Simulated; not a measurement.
# B2LiCa4N6, a composed functional: a self-consistent calculation at fixed positions

Program: an electronic-structure code (development build), plane waves with its own PAW datasets. The cell is a crystal's, with a point defect. It was generated, and needn't be a real material.

## Input

Lengths are in Å, energies in eV and positions fractional. Keys for the starting density, mixing and convergence are left out.

```yaml
crystal:
  lattice:
    - [-3.686243, 3.642186, 3.563931]
    - [3.700962, -3.584791, 3.521255]
    - [3.551306, 3.449854, -3.506536]
  atoms:
    - { symbol: B, position: [0.989788, 0.505008, 0.484445] }
    - { symbol: B, position: [0.509427, 0.981466, 0.488473] }
    - { symbol: Li, position: [0.030851, 0.028829, 0.013738] }
    - { symbol: Ca, position: [0.521619, 0.49604, 0.483606] }
    - { symbol: Ca, position: [0.525167, 0.036435, 0.034252] }
    - { symbol: Ca, position: [0.978958, 0.978451, 0.511003] }
    - { symbol: Ca, position: [0.006682, 0.504197, 0.996596] }
    - { symbol: "N", position: [0.056018, 0.33071, 0.306873] }
    - { symbol: "N", position: [0.317931, 0.996449, 0.320753] }
    - { symbol: "N", position: [0.013531, 0.705711, 0.682752] }
    - { symbol: "N", position: [0.705789, 0.000598, 0.686537] }
    - { symbol: "N", position: [0.330727, 0.325232, 0.002848] }
    - { symbol: "N", position: [0.715539, 0.704408, 0.008486] }
kpoints:
  mp_grid: { grid: [4, 4, 4], shift: [0.5, 0.0, 0.0] }
magnetization:
  spin_polarized: false
scf:
  occupations: { method: fermi_dirac, width: 0.0355 }
  lower_state_search: "off"
hamiltonian:
  pseudopotentials: { kind: paw }
  xc: { exchange: r2scan, correlation: pbe }
total_charge: 2
basis:
  ecutwfc: 500
```

## Result

- Free energy: -10133.4357 eV per cell, -779.4951 eV per atom (its zero depends on the PAW datasets)
- Energy extrapolated to zero smearing: -10133.4097 eV per cell
- Valence electrons: 77
- k-points at the start of the run: 32
- Spin: not polarised

Electrons near each atom are the smooth valence density's integral over a sphere (radii in Å: B 1.15, Li 1.40, Ca 1.40, N 1.02). The spheres may overlap, only waves up to 11 Å⁻¹ are summed, and the values aren't ionic charges.

| Atom | Electrons |
|---|---|
| B 1 | 3.65 |
| B 2 | 4.40 |
| Li 3 | 3.13 |
| Ca 4 | 8.45 |
| Ca 5 | 8.35 |
| Ca 6 | 8.50 |
| Ca 7 | 8.40 |
| N 8 | 4.77 |
| N 9 | 5.01 |
| N 10 | 5.03 |
| N 11 | 5.05 |
| N 12 | 4.38 |
| N 13 | 4.30 |

Long-wave Fourier components of the smooth valence density, as its integral over the cell times exp(-iG·r), in electrons:

| h k l | d, Å | Re | Im |
|---|---|---|---|
| 1 -1 0 | 5.166 | 1.56 | -1.51 |
| 0 1 0 | 5.078 | 4.44 | -0.02 |
| 1 0 -1 | 5.055 | 5.89 | -4.33 |
| 1 0 0 | 5.052 | 5.00 | 1.44 |
| 0 0 1 | 4.975 | -0.22 | -2.58 |
| 0 1 -1 | 4.970 | 4.16 | -3.76 |
| 1 -1 -1 | 3.624 | -10.8 | -0.27 |
| 1 -1 1 | 3.544 | -10.6 | 1.05 |
| 1 1 -1 | 3.542 | -10.0 | -1.80 |
| 2 -1 -1 | 2.978 | -8.62 | 0.82 |
| 1 -2 0 | 2.970 | -8.54 | -0.32 |
| 2 -1 0 | 2.955 | -6.23 | 2.85 |
| 2 0 -1 | 2.933 | -7.37 | 0.60 |
| 1 -2 1 | 2.926 | -7.20 | 0.43 |

This state isn't known to be the ground state.
